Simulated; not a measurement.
# B2Os3Lu, PBE: a self-consistent calculation at fixed positions

Program: an electronic-structure code (development build), plane waves with its own PAW datasets. The cell is strained, with displaced atoms. It was generated, and needn't be a real material.

## Input

Lengths are in Å, energies in eV and positions fractional. Keys for the starting density, mixing and convergence are left out.

```yaml
crystal:
  lattice:
    - [5.400689, 0.014927, 0.011422]
    - [-2.687418, 4.653171, -0.027354]
    - [0.006415, -0.014037, 3.017732]
  atoms:
    - { symbol: B, position: [0.33372, 0.664635, 0.998629] }
    - { symbol: B, position: [0.669276, 0.335665, 0.998436] }
    - { symbol: Os, position: [0.502926, 0.995083, 0.486284] }
    - { symbol: Os, position: [0.50823, 0.503195, 0.499924] }
    - { symbol: Os, position: [0.005631, 0.500609, 0.500174] }
    - { symbol: Lu, position: [0.001653, 0.004193, 0.007473] }
kpoints:
  mp_grid: { grid: [4, 4, 6], shift: [0.0, 0.0, 0.0] }
magnetization:
  spin_polarized: false
scf:
  occupations: { method: fermi_dirac }
  lower_state_search: "off"
hamiltonian:
  pseudopotentials: { kind: paw }
  xc: pbe
basis:
  ecutwfc: 420
```

## Result

- Free energy: -49199.5602 eV per cell, -8199.9267 eV per atom (its zero depends on the PAW datasets)
- Energy extrapolated to zero smearing: -49199.4919 eV per cell
- Valence electrons: 79
- k-points at the start of the run: 52
- Spin: not polarised

Electrons near each atom are the smooth valence density's integral over a sphere (radii in Å: B 1.15, Os 1.40, Lu 1.40). The spheres may overlap, only waves up to 11 Å⁻¹ are summed, and the values aren't ionic charges.

| Atom | Electrons |
|---|---|
| B 1 | 3.50 |
| B 2 | 3.45 |
| Os 3 | 15.35 |
| Os 4 | 15.37 |
| Os 5 | 15.36 |
| Lu 6 | 23.04 |

Long-wave Fourier components of the smooth valence density, as its integral over the cell times exp(-iG·r), in electrons:

| h k l | d, Å | Re | Im |
|---|---|---|---|
| 1 0 0 | 4.684 | 6.33 | 0.24 |
| 1 -1 0 | 4.662 | 6.33 | 0.97 |
| 0 1 0 | 4.660 | 6.24 | 0.14 |
| 0 0 1 | 3.018 | -7.33 | -1.58 |
| 2 -1 0 | 2.700 | 10.2 | 0.74 |
| 1 1 0 | 2.700 | 10.1 | -0.97 |
| 1 -2 0 | 2.687 | 10.1 | 1.20 |
| 0 1 -1 | 2.544 | 21.8 | 0.58 |
| 1 -1 1 | 2.543 | 21.8 | -0.21 |
| 1 0 -1 | 2.538 | 21.8 | -0.34 |
| 1 0 1 | 2.536 | 21.7 | -0.48 |
| 1 -1 -1 | 2.524 | 21.6 | -0.01 |
| 0 1 1 | 2.522 | 21.7 | -2.19 |
| 2 0 0 | 2.342 | 33.3 | -1.68 |

This state isn't known to be the ground state.
